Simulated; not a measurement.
# SbMg2, HSE06: a self-consistent calculation at fixed positions

Program: an electronic-structure code (development build), plane waves with its own PAW datasets. The cell is a known structure type with other elements put in, then strained and with its atoms displaced. It was generated, and needn't be a real material.

## Input

Lengths are in Å, energies in eV and positions fractional. Keys for the starting density, mixing and convergence are left out.

```yaml
crystal:
  lattice:
    - [0.016507, 3.293828, 3.486705]
    - [3.631929, -0.137238, 3.640449]
    - [3.46209, 3.277733, 0.032602]
  atoms:
    - { symbol: Sb, position: [0.957552, 0.954255, 0.129194] }
    - { symbol: Mg, position: [0.179877, 0.409893, 0.218879] }
    - { symbol: Mg, position: [0.824093, 0.734992, 0.750121] }
kpoints:
  mp_grid: { grid: [3, 3, 3], shift: [0, 0, 0] }
magnetization:
  spin_polarized: false
scf:
  occupations: { method: fermi_dirac }
hamiltonian:
  pseudopotentials: { kind: paw }
  xc: hse06
basis:
  ecutwfc: 420
```

## Result

The hybrid ran on the mesh above. Its free energy and density were then corrected to a 5×4×5 mesh, by adding the change that a PBE run showed between the two meshes.

- Free energy: -10335.7747 eV per cell, -3445.2582 eV per atom (its zero depends on the PAW datasets)
- Valence electrons: 35
- k-points at the start of the run: 14
- Spin: not polarised

Electrons near each atom are the smooth valence density's integral over a sphere (radii in Å: Sb 1.40, Mg 1.40). The spheres may overlap, only waves up to 11 Å⁻¹ are summed, and the values aren't ionic charges.

| Atom | Electrons |
|---|---|
| Sb 1 | 13.34 |
| Mg 2 | 9.07 |
| Mg 3 | 8.99 |

Long-wave Fourier components of the smooth valence density, as its integral over the cell times exp(-iG·r), in electrons:

| h k l | d, Å | Re | Im |
|---|---|---|---|
| 0 1 0 | 4.191 | 3.16 | 6.94 |
| 1 1 1 | 3.971 | 10.5 | -2.76 |
| 1 0 0 | 3.957 | 17.4 | 2.80 |
| 0 0 1 | 3.932 | 8.96 | -7.75 |
| 1 1 0 | 3.542 | -4.82 | 12.2 |
| 0 1 1 | 3.533 | -3.89 | -0.32 |
| 1 0 1 | 3.351 | -4.13 | -6.17 |
| 1 2 1 | 2.568 | 15.3 | -7.94 |
| 1 -1 0 | 2.485 | 13.6 | 2.72 |
| 0 1 -1 | 2.476 | 12.0 | 1.15 |
| 1 0 -1 | 2.439 | 15.4 | 5.04 |
| 2 1 1 | 2.394 | 17.7 | -4.24 |
| 1 1 2 | 2.380 | 15.5 | -9.53 |
| 1 2 0 | 2.185 | 8.63 | -1.02 |

This state isn't known to be the ground state.
